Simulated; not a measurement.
# Pd2Hg4, a composed functional: a self-consistent calculation at fixed positions

Program: an electronic-structure code (development build), plane waves with its own PAW datasets. The cell is a known structure type with other elements put in, at an estimated volume. It was generated, and needn't be a real material.

## Input

Lengths are in Å, energies in eV and positions fractional. Keys for the starting density, mixing and convergence are left out.

```yaml
crystal:
  lattice:
    - [-2.31664176, 3.69134706, 4.05855903]
    - [4.63328351, 0.0, 0.0]
    - [2.31664176, 3.69134706, -4.05855903]
  atoms:
    - { symbol: Pd, position: [0.8, 0.55, 0.7] }
    - { symbol: Pd, position: [0.2, 0.45, 0.3] }
    - { symbol: Hg, position: [0.22, 0.16, 0.9] }
    - { symbol: Hg, position: [0.6, 0.16, 0.28] }
    - { symbol: Hg, position: [0.78, 0.84, 0.1] }
    - { symbol: Hg, position: [0.4, 0.84, 0.72] }
kpoints:
  mp_grid: { grid: [4, 5, 4], shift: [0.5, 0.0, 0.5] }
magnetization:
  spin_polarized: false
scf:
  occupations: { method: methfessel_paxton, width: 0.124 }
  lower_state_search: "off"
hamiltonian:
  pseudopotentials: { kind: paw }
  xc: { exchange: { slater: 0.9, b88: 0.1 }, correlation: pbe }
basis:
  ecutwfc: 420
```

## Result

- Free energy: -67505.2415 eV per cell, -11250.8736 eV per atom (its zero depends on the PAW datasets)
- Energy extrapolated to zero smearing: -67505.2403 eV per cell
- Valence electrons: 116
- k-points at the start of the run: 26
- Spin: not polarised

Electrons near each atom are the smooth valence density's integral over a sphere (radii in Å: Pd 1.40, Hg 1.40). The spheres may overlap, only waves up to 11 Å⁻¹ are summed, and the values aren't ionic charges.

| Atom | Electrons |
|---|---|
| Pd 1 | 16.84 |
| Pd 2 | 16.84 |
| Hg 3 | 18.57 |
| Hg 4 | 18.57 |
| Hg 5 | 18.57 |
| Hg 6 | 18.57 |

Long-wave Fourier components of the smooth valence density, as its integral over the cell times exp(-iG·r), in electrons:

| h k l | d, Å | Re | Im |
|---|---|---|---|
| 0 0 1 | 5.462 | 11.6 | 0.00 |
| 1 0 0 | 5.462 | -11.6 | 0.00 |
| 1 0 -1 | 4.059 | -3.15 | 0.00 |
| 0 1 0 | 4.024 | 5.85 | 0.00 |
| 1 -1 -1 | 4.024 | 5.84 | 0.00 |
| 1 0 1 | 3.691 | 15.3 | 0.00 |
| 0 1 -1 | 2.821 | 28.6 | 0.00 |
| 1 1 0 | 2.821 | -28.6 | 0.00 |
| 1 -1 -2 | 2.821 | 28.6 | 0.00 |
| 2 -1 -1 | 2.821 | -28.6 | 0.00 |
| 0 0 2 | 2.731 | -31.5 | 0.00 |
| 2 0 0 | 2.731 | -31.5 | 0.00 |
| 0 1 2 | 2.720 | 38.0 | 0.00 |
| 1 1 1 | 2.720 | 38.0 | 0.00 |

This state isn't known to be the ground state.
